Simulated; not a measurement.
# ThSb, PBE: a self-consistent calculation at fixed positions

Program: an electronic-structure code (development build), plane waves with its own PAW datasets. The cell is strained, with displaced atoms. It was generated, and needn't be a real material.

## Input

Lengths are in Å, energies in eV and positions fractional. Keys for the starting density, mixing and convergence are left out.

```yaml
crystal:
  lattice:
    - [0.018626, 3.097249, 3.13757]
    - [3.20422, 0.010271, 3.145925]
    - [3.234833, 3.136218, -0.020343]
  atoms:
    - { symbol: Th, position: [0.977923, 0.03827, 0.985258] }
    - { symbol: Sb, position: [0.478829, 0.517198, 0.508796] }
kpoints:
  mp_grid: { grid: [5, 5, 5], shift: [0.5, 0.5, 0.5] }
magnetization:
  spin_polarized: false
scf:
  occupations: { method: fermi_dirac }
  lower_state_search: "off"
hamiltonian:
  pseudopotentials: { kind: paw }
  xc: pbe
basis:
  ecutwfc: 420
```

## Result

- Free energy: -19719.9198 eV per cell, -9859.9599 eV per atom (its zero depends on the PAW datasets)
- Energy extrapolated to zero smearing: -19719.8937 eV per cell
- Valence electrons: 27
- k-points at the start of the run: 63
- Spin: not polarised

Electrons near each atom are the smooth valence density's integral over a sphere (radii in Å: Th 1.40, Sb 1.40). The spheres may overlap, only waves up to 11 Å⁻¹ are summed, and the values aren't ionic charges.

| Atom | Electrons |
|---|---|
| Th 1 | 8.53 |
| Sb 2 | 13.38 |

Long-wave Fourier components of the smooth valence density, as its integral over the cell times exp(-iG·r), in electrons:

| h k l | d, Å | Re | Im |
|---|---|---|---|
| 0 0 1 | 3.680 | -5.03 | 1.08 |
| 1 1 1 | 3.648 | -5.02 | 0.27 |
| 0 1 0 | 3.633 | -5.13 | -0.15 |
| 1 0 0 | 3.620 | -5.00 | -0.64 |
| 0 1 1 | 3.210 | 13.5 | -2.16 |
| 1 1 0 | 3.152 | 13.4 | -0.19 |
| 1 0 1 | 3.111 | 13.0 | 1.63 |
| 1 0 -1 | 2.253 | 8.36 | 1.34 |
| 1 1 2 | 2.252 | 8.43 | -0.43 |
| 1 2 1 | 2.245 | 8.31 | -1.35 |
| 0 1 -1 | 2.224 | 8.18 | -0.89 |
| 1 -1 0 | 2.217 | 7.94 | 2.18 |
| 2 1 1 | 2.204 | 8.10 | 0.88 |
| 0 1 2 | 1.939 | -4.51 | 1.18 |

This state isn't known to be the ground state.
